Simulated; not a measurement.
# EuReO6Ba2, a composed functional: a self-consistent calculation at fixed positions

Program: an electronic-structure code (development build), plane waves with its own PAW datasets. The cell is disordered. It was generated, and needn't be a real material.

## Input

Lengths are in Å, energies in eV and positions fractional. Keys for the starting density, mixing and convergence are left out.

```yaml
crystal:
  lattice:
    - [5.576065, -0.135376, 0.15376]
    - [0.788598, 6.596989, 0.269546]
    - [-0.387195, 0.553965, 4.190083]
  atoms:
    - { symbol: Eu, position: [0.653946, 0.843644, 0.030965] }
    - { symbol: Re, position: [0.036621, 0.356606, 0.692705] }
    - { symbol: O, position: [0.343123, 0.322011, 0.041555] }
    - { symbol: O, position: [0.930186, 0.082465, 0.157962] }
    - { symbol: O, position: [0.424214, 0.157864, 0.788214] }
    - { symbol: O, position: [0.753287, 0.179463, 0.832013] }
    - { symbol: O, position: [0.210835, 0.13457, 0.201962] }
    - { symbol: O, position: [0.939505, 0.650508, 0.426891] }
    - { symbol: Ba, position: [0.127922, 0.906963, 0.692187] }
    - { symbol: Ba, position: [0.510709, 0.507024, 0.564503] }
kpoints:
  mp_grid: { grid: [3, 3, 4], shift: [0.5, 0.5, 0.0] }
magnetization:
  spin_polarized: false
scf:
  occupations: { method: fermi_dirac }
  lower_state_search: "off"
hamiltonian:
  pseudopotentials: { kind: paw }
  xc:
    exchange: { pbe: { weight: 1.0, kappa: 0.779, mu: 0.2378 } }
    correlation: lyp
basis:
  ecutwfc: 420
```

## Result

- Free energy: -34976.9998 eV per cell, -3497.7000 eV per atom (its zero depends on the PAW datasets)
- Energy extrapolated to zero smearing: -34976.6846 eV per cell
- Valence electrons: 88
- k-points at the start of the run: 19
- Spin: not polarised

Electrons near each atom are the smooth valence density's integral over a sphere (radii in Å: Eu 1.40, Re 1.40, O 0.95, Ba 1.40). The spheres may overlap, only waves up to 11 Å⁻¹ are summed, and the values aren't ionic charges.

| Atom | Electrons |
|---|---|
| Eu 1 | 14.99 |
| Re 2 | 13.54 |
| O 3 | 5.62 |
| O 4 | 5.64 |
| O 5 | 5.62 |
| O 6 | 5.62 |
| O 7 | 5.60 |
| O 8 | 5.65 |
| Ba 9 | 7.65 |
| Ba 10 | 7.63 |

Long-wave Fourier components of the smooth valence density, as the integral over the cell of the density times exp(-iG·r), in electrons:

| h k l | d, Å | Re | Im |
|---|---|---|---|
| 0 1 0 | 6.527 | 7.16 | -10.7 |
| 1 0 0 | 5.535 | 5.72 | 1.57 |
| 1 1 0 | 4.465 | -14.5 | -1.67 |
| 0 0 1 | 4.176 | 9.37 | 11.7 |
| 1 -1 0 | 4.013 | 12.2 | 8.49 |
| 0 1 1 | 3.817 | 26.7 | -7.93 |
| 1 0 -1 | 3.476 | -12.9 | 5.88 |
| 0 1 -1 | 3.279 | 6.26 | 2.55 |
| 0 2 0 | 3.263 | -7.55 | 4.39 |
| 1 0 1 | 3.207 | -9.43 | 6.44 |
| 1 -1 -1 | 3.162 | 7.14 | 25.4 |
| 1 1 1 | 3.123 | -7.57 | 5.23 |
| 1 1 -1 | 2.982 | -7.80 | 2.84 |
| 1 2 0 | 2.954 | 1.63 | -3.93 |

This state isn't known to be the ground state. Spin polarisation was switched off, and a magnetic state may lie much lower.
